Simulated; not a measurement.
# Zn6Pb2TeOs, LDA: a self-consistent calculation at fixed positions

Program: an electronic-structure code (development build), plane waves with its own PAW datasets. The cell is a known structure type with other elements put in, then strained and with its atoms displaced. It was generated, and needn't be a real material.

## Input

Lengths are in Å, energies in eV and positions fractional. Keys for the starting density, mixing and convergence are left out.

```yaml
crystal:
  lattice:
    - [0.094592, 4.337198, 4.446785]
    - [4.492236, 0.00869, 4.532687]
    - [4.455172, 4.386037, 0.045754]
  atoms:
    - { symbol: Zn, position: [0.730487, 0.273436, 0.267875] }
    - { symbol: Zn, position: [0.260926, 0.759509, 0.248868] }
    - { symbol: Zn, position: [0.25653, 0.746804, 0.741561] }
    - { symbol: Zn, position: [0.739073, 0.264737, 0.729019] }
    - { symbol: Zn, position: [0.266653, 0.267009, 0.73266] }
    - { symbol: Zn, position: [0.740259, 0.737176, 0.26621] }
    - { symbol: Pb, position: [0.239038, 0.260347, 0.248066] }
    - { symbol: Pb, position: [0.761369, 0.753479, 0.74465] }
    - { symbol: Te, position: [0.49604, 0.484496, 0.514664] }
    - { symbol: Os, position: [0.987498, 0.027997, 0.998709] }
kpoints:
  mp_grid: { grid: [4, 4, 4], shift: [0.0, 0.0, 0.0] }
magnetization:
  spin_polarized: false
scf:
  occupations: { method: fermi_dirac }
  lower_state_search: "off"
hamiltonian:
  pseudopotentials: { kind: paw }
  xc: lda
basis:
  ecutwfc: 420
```

## Result

- Free energy: -60612.7110 eV per cell, -6061.2711 eV per atom (its zero depends on the PAW datasets)
- Energy extrapolated to zero smearing: -60612.6664 eV per cell
- Valence electrons: 132
- k-points at the start of the run: 36
- Spin: not polarised

Electrons near each atom are the smooth valence density's integral over a sphere (radii in Å: Zn 1.40, Pb 1.40, Te 1.40, Os 1.40). The spheres may overlap, only waves up to 11 Å⁻¹ are summed, and the values aren't ionic charges.

| Atom | Electrons |
|---|---|
| Zn 1 | 12.23 |
| Zn 2 | 11.92 |
| Zn 3 | 11.85 |
| Zn 4 | 12.33 |
| Zn 5 | 12.28 |
| Zn 6 | 11.74 |
| Pb 7 | 12.08 |
| Pb 8 | 12.09 |
| Te 9 | 16.03 |
| Os 10 | 15.32 |

Long-wave Fourier components of the smooth valence density, as its integral over the cell times exp(-iG·r), in electrons:

| h k l | d, Å | Re | Im |
|---|---|---|---|
| 1 1 1 | 5.155 | -6.22 | -1.39 |
| 0 1 0 | 5.141 | -4.37 | -3.38 |
| 0 0 1 | 5.087 | -5.10 | 1.24 |
| 1 0 0 | 5.011 | -3.08 | 0.67 |
| 1 1 0 | 4.465 | 24.3 | -0.10 |
| 0 1 1 | 4.425 | 24.2 | -0.08 |
| 1 0 1 | 4.357 | 24.1 | -1.69 |
| 1 2 1 | 3.191 | 18.1 | -0.99 |
| 0 1 -1 | 3.133 | 17.8 | 1.27 |
| 1 1 2 | 3.125 | 18.1 | -1.51 |
| 2 1 1 | 3.104 | 17.8 | 0.88 |
| 1 0 -1 | 3.097 | 17.7 | -0.53 |
| 1 -1 0 | 3.084 | 17.3 | -0.92 |
| 1 2 0 | 2.710 | 2.49 | -4.24 |

This state isn't known to be the ground state.
